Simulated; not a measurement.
# Hf2Co4, PBE: a self-consistent calculation at fixed positions

Program: an electronic-structure code (development build), plane waves with its own PAW datasets. The cell is a known structure type with other elements put in, then strained and with its atoms displaced. It was generated, and needn't be a real material.

## Input

Lengths are in Å, energies in eV and positions fractional. Keys for the starting density, mixing and convergence are left out.

```yaml
crystal:
  lattice:
    - [0.000482, 3.494717, 3.517728]
    - [3.498514, -0.001771, 3.519981]
    - [3.499312, 3.497767, -0.002568]
  atoms:
    - { symbol: Hf, position: [0.005752, 0.979354, 0.01368] }
    - { symbol: Hf, position: [0.260438, 0.254754, 0.280778] }
    - { symbol: Co, position: [0.640936, 0.602556, 0.628597] }
    - { symbol: Co, position: [0.091358, 0.635978, 0.63146] }
    - { symbol: Co, position: [0.628873, 0.618846, 0.127015] }
    - { symbol: Co, position: [0.605815, 0.148945, 0.618731] }
kpoints:
  mp_grid: { grid: [5, 5, 5], shift: [0.0, 0.0, 0.0] }
magnetization:
  spin_polarized: false
scf:
  occupations: { method: fermi_dirac }
  lower_state_search: "off"
hamiltonian:
  pseudopotentials: { kind: paw }
  xc: pbe
basis:
  ecutwfc: 420
```

## Result

- Free energy: -51949.1271 eV per cell, -8658.1878 eV per atom (its zero depends on the PAW datasets)
- Energy extrapolated to zero smearing: -51948.9694 eV per cell
- Valence electrons: 120
- k-points at the start of the run: 63
- Spin: not polarised

Electrons near each atom are the smooth valence density's integral over a sphere (radii in Å: Hf 1.40, Co 1.39). The spheres may overlap, only waves up to 11 Å⁻¹ are summed, and the values aren't ionic charges.

| Atom | Electrons |
|---|---|
| Hf 1 | 23.91 |
| Hf 2 | 24.02 |
| Co 3 | 16.97 |
| Co 4 | 16.96 |
| Co 5 | 16.95 |
| Co 6 | 16.95 |

Long-wave Fourier components of the smooth valence density, as its integral over the cell times exp(-iG·r), in electrons:

| h k l | d, Å | Re | Im |
|---|---|---|---|
| 0 0 1 | 4.050 | -3.69 | -1.50 |
| 0 1 0 | 4.049 | -3.20 | -0.20 |
| 1 1 1 | 4.046 | 7.06 | -1.40 |
| 1 0 0 | 4.045 | 0.90 | 1.35 |
| 1 1 0 | 3.520 | -0.78 | 3.49 |
| 0 1 1 | 3.499 | 1.73 | 5.16 |
| 1 0 1 | 3.497 | -0.81 | 2.64 |
| 0 1 -1 | 2.483 | 29.5 | 8.74 |
| 1 0 -1 | 2.482 | 30.2 | 0.03 |
| 1 2 1 | 2.481 | 29.4 | -2.05 |
| 2 1 1 | 2.479 | 29.6 | -6.99 |
| 1 1 2 | 2.474 | 28.2 | -6.72 |
| 1 -1 0 | 2.473 | 30.2 | -12.6 |
| 1 1 -1 | 2.121 | 28.6 | -24.1 |

This state isn't known to be the ground state.
